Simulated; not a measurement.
# LaBi2O4I, PBE: a self-consistent calculation at fixed positions

Program: an electronic-structure code (development build), plane waves with its own PAW datasets. The cell matches entry 1526533 of the Crystallography Open Database, at 1.007 times its volume per atom.

## Input

Lengths are in Å, energies in eV and positions fractional. Keys for the starting density, mixing and convergence are left out.

```yaml
crystal:
  lattice:
    - [4.010706, 0.0, 0.0]
    - [0.0, 4.010706, 0.0]
    - [0.0, 0.0, 9.679424]
  atoms:
    - { symbol: La, position: [0.0, 0.0, 0.0] }
    - { symbol: Bi, position: [0.5, 0.5, 0.7344] }
    - { symbol: Bi, position: [0.5, 0.5, 0.2656] }
    - { symbol: O, position: [0.5, 0.0, 0.847] }
    - { symbol: O, position: [0.0, 0.5, 0.847] }
    - { symbol: O, position: [0.5, 0.0, 0.153] }
    - { symbol: O, position: [0.0, 0.5, 0.153] }
    - { symbol: I, position: [0.0, 0.0, 0.5] }
kpoints:
  mp_grid: { grid: [5, 5, 2], shift: [0.0, 0.0, 0.5] }
magnetization:
  spin_polarized: false
scf:
  occupations: { method: fermi_dirac }
  lower_state_search: "off"
hamiltonian:
  pseudopotentials: { kind: paw }
  xc: pbe
basis:
  ecutwfc: 420
```

## Result

- Free energy: -40830.9707 eV per cell, -5103.8713 eV per atom (its zero depends on the PAW datasets)
- Energy extrapolated to zero smearing: -40830.9706 eV per cell
- Valence electrons: 82
- k-points at the start of the run: 6
- Spin: not polarised

Electrons near each atom are the smooth valence density's integral over a sphere (radii in Å: La 1.40, Bi 1.40, O 0.95, I 1.40). The spheres may overlap, only waves up to 11 Å⁻¹ are summed, and the values aren't ionic charges.

| Atom | Electrons |
|---|---|
| La 1 | 8.26 |
| Bi 2 | 12.66 |
| Bi 3 | 12.66 |
| O 4 | 5.66 |
| O 5 | 5.66 |
| O 6 | 5.66 |
| O 7 | 5.66 |
| I 8 | 15.12 |

Long-wave Fourier components of the smooth valence density, as its integral over the cell times exp(-iG·r), in electrons:

| h k l | d, Å | Re | Im |
|---|---|---|---|
| 0 0 1 | 9.679 | 4.47 | 0.00 |
| 0 0 2 | 4.840 | -8.72 | 0.00 |
| 0 1 0 | 4.011 | -1.37 | 0.00 |
| 1 0 0 | 4.011 | -1.37 | 0.00 |
| 0 1 1 | 3.705 | -4.38 | 0.00 |
| 0 1 -1 | 3.705 | -4.38 | 0.00 |
| 1 0 1 | 3.705 | -4.38 | 0.00 |
| 1 0 -1 | 3.705 | -4.38 | 0.00 |
| 0 0 3 | 3.227 | -19.6 | 0.00 |
| 0 1 2 | 3.088 | 30.5 | 0.00 |
| 0 1 -2 | 3.088 | 30.5 | 0.00 |
| 1 0 2 | 3.088 | 30.5 | 0.00 |
| 1 0 -2 | 3.088 | 30.5 | 0.00 |
| 1 1 0 | 2.836 | 10.5 | 0.00 |

This state isn't known to be the ground state.
